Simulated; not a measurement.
# HfGe6Fe6, PBE: a self-consistent calculation at fixed positions

Program: an electronic-structure code (development build), plane waves with its own PAW datasets. The cell is a slab in vacuum. It was generated, and needn't be a real material.

## Input

Lengths are in Å, energies in eV and positions fractional. Keys for the starting density, mixing and convergence are left out.

```yaml
crystal:
  lattice:
    - [9.231361, 0.0, 0.0]
    - [-0.03964, -8.284706, 0.0]
    - [0.0, 0.0, 13.719607]
  atoms:
    - { symbol: Hf, position: [0.094895, 0.007472, 0.032866] }
    - { symbol: Ge, position: [0.485965, 0.491751, 0.032875] }
    - { symbol: Ge, position: [0.791574, 0.485531, 0.035387] }
    - { symbol: Ge, position: [0.482797, 0.988415, 0.059293] }
    - { symbol: Ge, position: [0.800855, 0.94966, 0.038788] }
    - { symbol: Ge, position: [0.106791, 0.31707, 0.085166] }
    - { symbol: Ge, position: [0.092477, 0.640545, 0.023578] }
    - { symbol: Fe, position: [0.369416, 0.221469, 0.123451] }
    - { symbol: Fe, position: [0.581377, 0.230119, 0.045612] }
    - { symbol: Fe, position: [0.88425, 0.256439, 0.128224] }
    - { symbol: Fe, position: [0.893028, 0.765902, 0.1523] }
    - { symbol: Fe, position: [0.640856, 0.75612, 0.053009] }
    - { symbol: Fe, position: [0.382815, 0.777174, 0.109363] }
kpoints:
  mp_grid: { grid: [2, 2, 1], shift: [0.0, 0.0, 0.0] }
magnetization:
  spin_polarized: false
scf:
  occupations: { method: fermi_dirac }
  lower_state_search: "off"
hamiltonian:
  pseudopotentials: { kind: paw }
  xc: pbe
basis:
  ecutwfc: 420
```

## Result

- Free energy: -68353.7389 eV per cell, -5257.9799 eV per atom (its zero depends on the PAW datasets)
- Energy extrapolated to zero smearing: -68353.1560 eV per cell
- Valence electrons: 206
- k-points at the start of the run: 4
- Spin: not polarised

Electrons near each atom are the smooth valence density's integral over a sphere (radii in Å: Hf 1.40, Ge 1.40, Fe 1.40). The spheres may overlap, only waves up to 11 Å⁻¹ are summed, and the values aren't ionic charges.

| Atom | Electrons |
|---|---|
| Hf 1 | 23.69 |
| Ge 2 | 12.74 |
| Ge 3 | 12.68 |
| Ge 4 | 13.43 |
| Ge 5 | 13.08 |
| Ge 6 | 13.01 |
| Ge 7 | 12.55 |
| Fe 8 | 15.43 |
| Fe 9 | 15.70 |
| Fe 10 | 15.42 |
| Fe 11 | 15.21 |
| Fe 12 | 15.71 |
| Fe 13 | 15.49 |

Long-wave Fourier components of the smooth valence density, as its integral over the cell times exp(-iG·r), in electrons:

| h k l | d, Å | Re | Im |
|---|---|---|---|
| 0 0 1 | 13.720 | 176 | -83.0 |
| 1 0 0 | 9.231 | 1.45 | 11.2 |
| 0 1 0 | 8.285 | 18.6 | 0.26 |
| 1 0 1 | 7.659 | 2.11 | 7.52 |
| 1 0 -1 | 7.659 | -5.20 | 11.3 |
| 0 1 1 | 7.092 | 13.1 | -7.60 |
| 0 1 -1 | 7.092 | 18.7 | 8.88 |
| 0 0 2 | 6.860 | 106 | -126 |
| 1 -1 0 | 6.181 | 13.4 | -9.85 |
| 1 1 0 | 6.151 | -5.45 | -6.15 |
| 1 -1 1 | 5.635 | 11.0 | -12.3 |
| 1 -1 -1 | 5.635 | 12.2 | -4.99 |
| 1 1 1 | 5.613 | -4.66 | 3.77 |
| 1 1 -1 | 5.613 | 2.66 | -16.2 |

This state isn't known to be the ground state.
